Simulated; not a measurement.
# Ba2CoBrO2, PBEsol +U with spin-orbit coupling: a self-consistent calculation at fixed positions

Program: an electronic-structure code (development build), plane waves with its own PAW datasets. The cell is a known structure type with other elements put in, at an estimated volume. It was generated, and needn't be a real material.

## Input

Lengths are in Å, energies in eV and positions fractional. Keys for the starting density, mixing and convergence are left out.

```yaml
crystal:
  lattice:
    - [4.323341, 0.0, 0.0]
    - [-2.161671, 3.744129, 0.0]
    - [-2.161671, 1.248043, 9.902643]
  atoms:
    - { symbol: Ba, position: [0.7475, 0.2525, 0.2425] }
    - { symbol: Ba, position: [0.2525, 0.7475, 0.7575] }
    - { symbol: Co, position: [0.5, 0.5, 0.5], spin: 3, spin_axis: [-0.21167, 0.12221, 0.96967] }
    - { symbol: Br, position: [0.0, 0.0, 0.0] }
    - { symbol: O, position: [0.439, 0.561, 0.317] }
    - { symbol: O, position: [0.561, 0.439, 0.683] }
kpoints:
  mp_grid: { grid: [5, 5, 2], shift: [0.5, 0.5, 0.0] }
magnetization:
  noncollinear: true
  spin_orbit: true
scf:
  occupations: { method: fermi_dirac }
hamiltonian:
  pseudopotentials: { kind: paw_fr }
  xc: pbesol
  hubbard:
    projectors: all-electron-ortho-atomic
    sites: [{ species: Co, l: d, u_eff: 5.34 }]
basis:
  ecutwfc: 420
```

## Result

- Free energy: -20691.2703 eV per cell, -3448.5450 eV per atom (its zero depends on the PAW datasets)
- Energy extrapolated to zero smearing: -20691.2703 eV per cell
- Valence electrons: 56
- k-points at the start of the run: 26
- Spin: spinor wavefunctions
- Total spin moment of the cell: about (-0.4, 0.2, 1.9) μB

Electrons near each atom are the smooth valence density's integral over a sphere (radii in Å: Ba 1.40, Co 1.39, Br 1.40, O 0.95). The spheres may overlap, only waves up to 11 Å⁻¹ are summed, and the values aren't ionic charges. The spin moments are the program's own, under a smooth weight round each atom that overlaps its neighbours', so an atom can show some of a neighbour's spin and they needn't add up to the total.

| Atom | Electrons | Spin moment (x, y, z), μB |
|---|---|---|
| Ba 1 | 7.38 | 0.00, 0.00, 0.00 |
| Ba 2 | 7.38 | 0.00, 0.00, 0.00 |
| Co 3 | 16.96 | -0.40, 0.23, 1.84 |
| Br 4 | 6.08 | 0.00, 0.00, 0.00 |
| O 5 | 5.64 | -0.04, 0.02, 0.18 |
| O 6 | 5.64 | -0.04, 0.02, 0.18 |

Eigenvalues of the Hubbard occupation matrices (spin and orbital together):

- Co 3 3d: 0.06 0.06 0.72 0.84 0.98 0.98 0.99 0.99 1.00 1.00

Long-wave Fourier components of the smooth valence density, as its integral over the cell times exp(-iG·r), in electrons:

| h k l | d, Å | Re | Im |
|---|---|---|---|
| 0 0 1 | 9.903 | -14.0 | 0.00 |
| 0 1 0 | 3.715 | -19.4 | 0.00 |
| 1 -1 -1 | 3.715 | -19.4 | 0.00 |
| 1 0 0 | 3.715 | -19.4 | 0.00 |
| 0 1 1 | 3.631 | 15.5 | 0.00 |
| 1 -1 0 | 3.631 | 15.5 | 0.00 |
| 1 0 -1 | 3.631 | 15.5 | 0.00 |
| 0 1 -1 | 3.343 | 25.2 | 0.00 |
| 1 -1 -2 | 3.343 | 25.2 | 0.00 |
| 1 0 1 | 3.343 | 25.2 | 0.00 |
| 0 0 3 | 3.301 | -1.78 | 0.00 |
| 0 1 2 | 3.168 | -7.01 | 0.00 |
| 1 -1 1 | 3.168 | -7.01 | 0.00 |
| 1 0 -2 | 3.168 | -7.01 | 0.00 |

This state isn't known to be the ground state.
